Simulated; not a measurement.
# Zn2P2La, PBE: a self-consistent calculation at fixed positions

Program: an electronic-structure code (development build), plane waves with its own PAW datasets. The cell is a known structure type with other elements put in, then strained and with its atoms displaced. It was generated, and needn't be a real material.

## Input

Lengths are in Å, energies in eV and positions fractional. Keys for the starting density, mixing and convergence are left out.

```yaml
crystal:
  lattice:
    - [2.087494, 3.668538, 0.021007]
    - [-1.940731, 3.583804, 0.006369]
    - [0.02478, 0.026757, 6.996655]
  atoms:
    - { symbol: Zn, position: [0.319143, 0.351725, 0.645294] }
    - { symbol: Zn, position: [0.677364, 0.654335, 0.359842] }
    - { symbol: P, position: [0.331519, 0.317578, 0.251685] }
    - { symbol: P, position: [0.658659, 0.670374, 0.747598] }
    - { symbol: La, position: [0.014216, 0.98746, 0.991292] }
kpoints:
  mp_grid: { grid: [5, 5, 3], shift: [0.0, 0.0, 0.5] }
magnetization:
  spin_polarized: false
scf:
  occupations: { method: fermi_dirac }
  lower_state_search: "off"
hamiltonian:
  pseudopotentials: { kind: paw }
  xc: pbe
basis:
  ecutwfc: 420
```

## Result

- Free energy: -14402.9462 eV per cell, -2880.5892 eV per atom (its zero depends on the PAW datasets)
- Energy extrapolated to zero smearing: -14402.9100 eV per cell
- Valence electrons: 45
- k-points at the start of the run: 38
- Spin: not polarised

Electrons near each atom are the smooth valence density's integral over a sphere (radii in Å: Zn 1.40, P 1.39, La 1.40). The spheres may overlap, only waves up to 11 Å⁻¹ are summed, and the values aren't ionic charges.

| Atom | Electrons |
|---|---|
| Zn 1 | 11.28 |
| Zn 2 | 11.27 |
| P 3 | 4.61 |
| P 4 | 4.66 |
| La 5 | 8.29 |

Long-wave Fourier components of the smooth valence density, as its integral over the cell times exp(-iG·r), in electrons:

| h k l | d, Å | Re | Im |
|---|---|---|---|
| 0 0 1 | 6.996 | -5.05 | 0.70 |
| 1 1 0 | 3.624 | -6.34 | -0.18 |
| 1 0 0 | 3.582 | -5.28 | -0.65 |
| 0 0 2 | 3.498 | -3.82 | 0.68 |
| 0 1 0 | 3.459 | -7.64 | 0.51 |
| 1 1 1 | 3.228 | 1.37 | 0.62 |
| 1 1 -1 | 3.208 | 18.1 | -0.39 |
| 1 0 1 | 3.201 | 17.9 | -0.37 |
| 1 0 -1 | 3.176 | 0.25 | -0.74 |
| 0 1 -1 | 3.104 | 2.99 | 0.24 |
| 0 1 1 | 3.098 | 17.8 | -0.18 |
| 1 1 2 | 2.526 | 18.6 | -0.22 |
| 1 0 2 | 2.515 | -7.87 | 0.36 |
| 1 1 -2 | 2.508 | -7.28 | -0.53 |

This state isn't known to be the ground state.
